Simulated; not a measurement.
# NdSb2Ni, PBE +U: a self-consistent calculation at fixed positions

Program: an electronic-structure code (development build), plane waves with its own PAW datasets. The cell is a known structure type with other elements put in, at an estimated volume. It was generated, and needn't be a real material.

## Input

Lengths are in Å, energies in eV and positions fractional. Keys for the starting density, mixing and convergence are left out.

```yaml
crystal:
  lattice:
    - [2.07846375, 3.60000149, 0.0]
    - [-2.07846375, 3.60000149, 0.0]
    - [0.0, -2.40000066, 7.39656844]
  atoms:
    - { symbol: Nd, position: [0.0, 0.0, 0.0], spin: 3.0 }
    - { symbol: Sb, position: [0.26155, 0.26155, 0.78465] }
    - { symbol: Sb, position: [0.73845, 0.73845, 0.21535] }
    - { symbol: Ni, position: [0.5, 0.5, 0.5], spin: 2.0 }
kpoints:
  mp_grid: { grid: [5, 5, 3], shift: [0.5, 0.5, 0.0] }
magnetization:
  spin_polarized: true
scf:
  occupations: { method: methfessel_paxton, width: 0.0571 }
hamiltonian:
  pseudopotentials: { kind: paw }
  xc: pbe
  hubbard:
    projectors: all-electron-ortho-atomic
    sites:
      - { species: Nd, l: f, u: 6.66, j: 0.74 }
      - { species: Ni, l: d, u: 3.77, j: 0.71 }
basis:
  ecutwfc: 420
```

## Result

- Free energy: -26137.2673 eV per cell, -6534.3168 eV per atom (its zero depends on the PAW datasets)
- Energy extrapolated to zero smearing: -26137.2673 eV per cell
- Valence electrons: 62
- k-points at the start of the run: 24
- Spin: collinear
- Total spin moment of the cell: about 4.4 μB

Electrons near each atom are the smooth valence density's integral over a sphere (radii in Å: Nd 1.40, Sb 1.40, Ni 1.38). The spheres may overlap, only waves up to 11 Å⁻¹ are summed, and the values aren't ionic charges. The spin moments are the program's own, from other spheres that don't overlap.

| Atom | Electrons | Spin moment, μB |
|---|---|---|
| Nd 1 | 11.77 | 3.02 |
| Sb 2 | 13.25 | 0.00 |
| Sb 3 | 13.25 | 0.00 |
| Ni 4 | 16.79 | 1.26 |

Long-wave Fourier components of the smooth valence density, as its integral over the cell times exp(-iG·r), in electrons:

| h k l | d, Å | Re | Im |
|---|---|---|---|
| 0 0 1 | 7.397 | 0.87 | 0.00 |
| 0 0 2 | 3.698 | 4.11 | 0.00 |
| 1 0 0 | 3.554 | -8.12 | 0.00 |
| 0 1 0 | 3.554 | -8.12 | 0.00 |
| 1 1 -1 | 3.554 | -8.10 | 0.00 |
| 1 0 -1 | 3.424 | 2.38 | 0.00 |
| 0 1 -1 | 3.424 | 2.38 | 0.00 |
| 1 1 0 | 3.424 | 2.39 | 0.00 |
| 1 0 1 | 3.020 | 37.1 | 0.00 |
| 0 1 1 | 3.020 | 37.1 | 0.00 |
| 1 1 -2 | 3.020 | 37.1 | 0.00 |
| 1 0 -2 | 2.796 | -13.1 | 0.00 |
| 0 1 -2 | 2.796 | -13.1 | 0.00 |
| 1 1 1 | 2.796 | -13.1 | 0.00 |

This state isn't known to be the ground state. An open f shell has many self-consistent states, and a run often ends in a higher one.
